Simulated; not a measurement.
# Pr3Ho4O9, r2SCAN: a self-consistent calculation at fixed positions

Program: an electronic-structure code (development build), plane waves with its own PAW datasets. The cell is a known structure type with other elements put in, then strained and with its atoms displaced. It was generated, and needn't be a real material.

## Input

Lengths are in Å, energies in eV and positions fractional. Keys for the starting density, mixing and convergence are left out.

```yaml
crystal:
  lattice:
    - [5.671995, 0.093375, 0.00305]
    - [-2.755132, 5.059422, 0.013258]
    - [-0.049719, -3.380614, 8.030989]
  atoms:
    - { symbol: Pr, position: [0.01808, 0.011162, 0.008643] }
    - { symbol: Pr, position: [0.16447, 0.32244, 0.484099] }
    - { symbol: Pr, position: [0.56054, 0.14408, 0.726452] }
    - { symbol: Ho, position: [0.41053, 0.835976, 0.270812] }
    - { symbol: Ho, position: [0.861705, 0.735627, 0.596739] }
    - { symbol: Ho, position: [0.756133, 0.487216, 0.214104] }
    - { symbol: Ho, position: [0.295319, 0.605908, 0.88581] }
    - { symbol: O, position: [0.144782, 0.127959, 0.766049] }
    - { symbol: O, position: [0.621779, 0.783256, 0.76584] }
    - { symbol: O, position: [0.002691, 0.640627, 0.765968] }
    - { symbol: O, position: [0.149357, 0.745304, 0.427057] }
    - { symbol: O, position: [0.679658, 0.850962, 0.428547] }
    - { symbol: O, position: [0.592149, 0.262605, 0.424692] }
    - { symbol: O, position: [0.022954, 0.434276, 0.064051] }
    - { symbol: O, position: [0.612851, 0.635647, 0.053081] }
    - { symbol: O, position: [0.407566, 0.039364, 0.058286] }
kpoints:
  mp_grid: { grid: [4, 4, 3], shift: [0.5, 0.0, 0.5] }
magnetization:
  spin_polarized: false
scf:
  occupations: { method: fermi_dirac }
  lower_state_search: standard
hamiltonian:
  pseudopotentials: { kind: paw }
  xc: r2scan
basis:
  ecutwfc: 500
```

## Result

- Free energy: -71296.9937 eV per cell, -4456.0621 eV per atom (its zero depends on the PAW datasets)
- Energy extrapolated to zero smearing: -71295.9102 eV per cell
- Valence electrons: 177
- k-points at the start of the run: 24
- Spin: not polarised

Electrons near each atom are the smooth valence density's integral over a sphere (radii in Å: Pr 1.40, Ho 1.40, O 0.95). The spheres may overlap, only waves up to 11 Å⁻¹ are summed, and the values aren't ionic charges.

| Atom | Electrons |
|---|---|
| Pr 1 | 10.54 |
| Pr 2 | 10.39 |
| Pr 3 | 10.38 |
| Ho 4 | 19.55 |
| Ho 5 | 19.73 |
| Ho 6 | 19.22 |
| Ho 7 | 19.44 |
| O 8 | 5.79 |
| O 9 | 5.80 |
| O 10 | 5.83 |
| O 11 | 5.78 |
| O 12 | 5.77 |
| O 13 | 5.72 |
| O 14 | 5.77 |
| O 15 | 5.73 |
| O 16 | 5.76 |

Long-wave Fourier components of the smooth valence density, as its integral over the cell times exp(-iG·r), in electrons:

| h k l | d, Å | Re | Im |
|---|---|---|---|
| 0 0 1 | 8.041 | 1.33 | -1.64 |
| 0 1 -1 | 4.988 | -6.05 | -7.81 |
| 1 0 0 | 4.924 | -4.52 | 1.91 |
| 1 -1 0 | 4.794 | -8.18 | -6.52 |
| 0 1 0 | 4.710 | -12.0 | 36.0 |
| 1 0 -1 | 4.633 | -13.4 | -30.5 |
| 1 -1 1 | 4.529 | -14.7 | 31.7 |
| 0 0 2 | 4.020 | -8.44 | 1.53 |
| 0 1 -2 | 3.885 | 5.46 | -7.95 |
| 1 0 1 | 3.868 | 3.90 | 0.03 |
| 1 -1 -1 | 3.802 | 2.54 | -6.61 |
| 0 1 1 | 3.516 | -9.59 | 0.49 |
| 1 0 -2 | 3.474 | -10.9 | 5.18 |
| 1 -1 2 | 3.431 | -6.73 | -4.89 |

This state isn't known to be the ground state.
